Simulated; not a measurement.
# Ag2H8Rb4, PBE: a self-consistent calculation at fixed positions

Program: an electronic-structure code (development build), plane waves with its own PAW datasets. The cell is a known structure type with other elements put in, then strained and with its atoms displaced. It was generated, and needn't be a real material.

## Input

Lengths are in Å, energies in eV and positions fractional. Keys for the starting density, mixing and convergence are left out.

```yaml
crystal:
  lattice:
    - [5.876359, 0.044659, -0.202693]
    - [0.044659, 6.018644, 0.105482]
    - [-0.2955, 0.153779, 9.207225]
  atoms:
    - { symbol: Ag, position: [0.002702, 0.998759, 0.99741] }
    - { symbol: Ag, position: [0.498313, 0.500012, 0.5063] }
    - { symbol: H, position: [0.208345, 0.202486, 0.00224] }
    - { symbol: H, position: [0.300617, 0.700586, 0.501959] }
    - { symbol: H, position: [0.800665, 0.800092, 0.999324] }
    - { symbol: H, position: [0.698473, 0.299708, 0.500248] }
    - { symbol: H, position: [0.998949, 0.997995, 0.199062] }
    - { symbol: H, position: [0.500127, 0.502122, 0.695249] }
    - { symbol: H, position: [0.499315, 0.492517, 0.30402] }
    - { symbol: H, position: [0.996867, 0.999341, 0.802316] }
    - { symbol: Rb, position: [0.004282, 0.502226, 0.252525] }
    - { symbol: Rb, position: [0.997445, 0.496257, 0.744926] }
    - { symbol: Rb, position: [0.506656, 0.001054, 0.252545] }
    - { symbol: Rb, position: [0.503357, 0.99933, 0.752259] }
kpoints:
  mp_grid: { grid: [3, 3, 2], shift: [0.5, 0.5, 0.5] }
magnetization:
  spin_polarized: false
scf:
  occupations: { method: fermi_dirac }
  lower_state_search: "off"
hamiltonian:
  pseudopotentials: { kind: paw }
  xc: pbe
basis:
  ecutwfc: 420
```

## Result

- Free energy: -28376.8238 eV per cell, -2026.9160 eV per atom (its zero depends on the PAW datasets)
- Energy extrapolated to zero smearing: -28376.7247 eV per cell
- Valence electrons: 82
- k-points at the start of the run: 9
- Spin: not polarised

Electrons near each atom are the smooth valence density's integral over a sphere (radii in Å: Ag 1.40, H 0.66, Rb 1.40). The spheres may overlap, only waves up to 11 Å⁻¹ are summed, and the values aren't ionic charges.

| Atom | Electrons |
|---|---|
| Ag 1 | 18.29 |
| Ag 2 | 18.36 |
| H 3 | 0.64 |
| H 4 | 0.66 |
| H 5 | 0.65 |
| H 6 | 0.66 |
| H 7 | 0.61 |
| H 8 | 0.64 |
| H 9 | 0.61 |
| H 10 | 0.63 |
| Rb 11 | 7.45 |
| Rb 12 | 7.45 |
| Rb 13 | 7.45 |
| Rb 14 | 7.45 |

Long-wave Fourier components of the smooth valence density, as its integral over the cell times exp(-iG·r), in electrons:

| h k l | d, Å | Re | Im |
|---|---|---|---|
| 0 0 1 | 9.187 | -0.39 | 1.00 |
| 0 1 0 | 6.015 | 0.04 | 0.02 |
| 1 0 0 | 5.866 | -0.02 | -0.10 |
| 0 1 1 | 5.115 | 35.3 | -0.24 |
| 1 0 -1 | 5.101 | 34.7 | 0.27 |
| 0 1 -1 | 4.954 | 34.7 | 0.51 |
| 1 0 1 | 4.801 | 33.7 | -0.49 |
| 0 0 2 | 4.594 | 7.46 | -0.59 |
| 1 1 0 | 4.235 | 11.3 | 0.54 |
| 1 -1 0 | 4.165 | 11.4 | 0.19 |
| 1 -1 -1 | 3.900 | 3.64 | -1.34 |
| 1 1 -1 | 3.881 | -3.84 | -1.06 |
| 1 1 1 | 3.812 | -2.53 | 0.59 |
| 1 0 -2 | 3.740 | -0.03 | -1.84 |

This state isn't known to be the ground state.
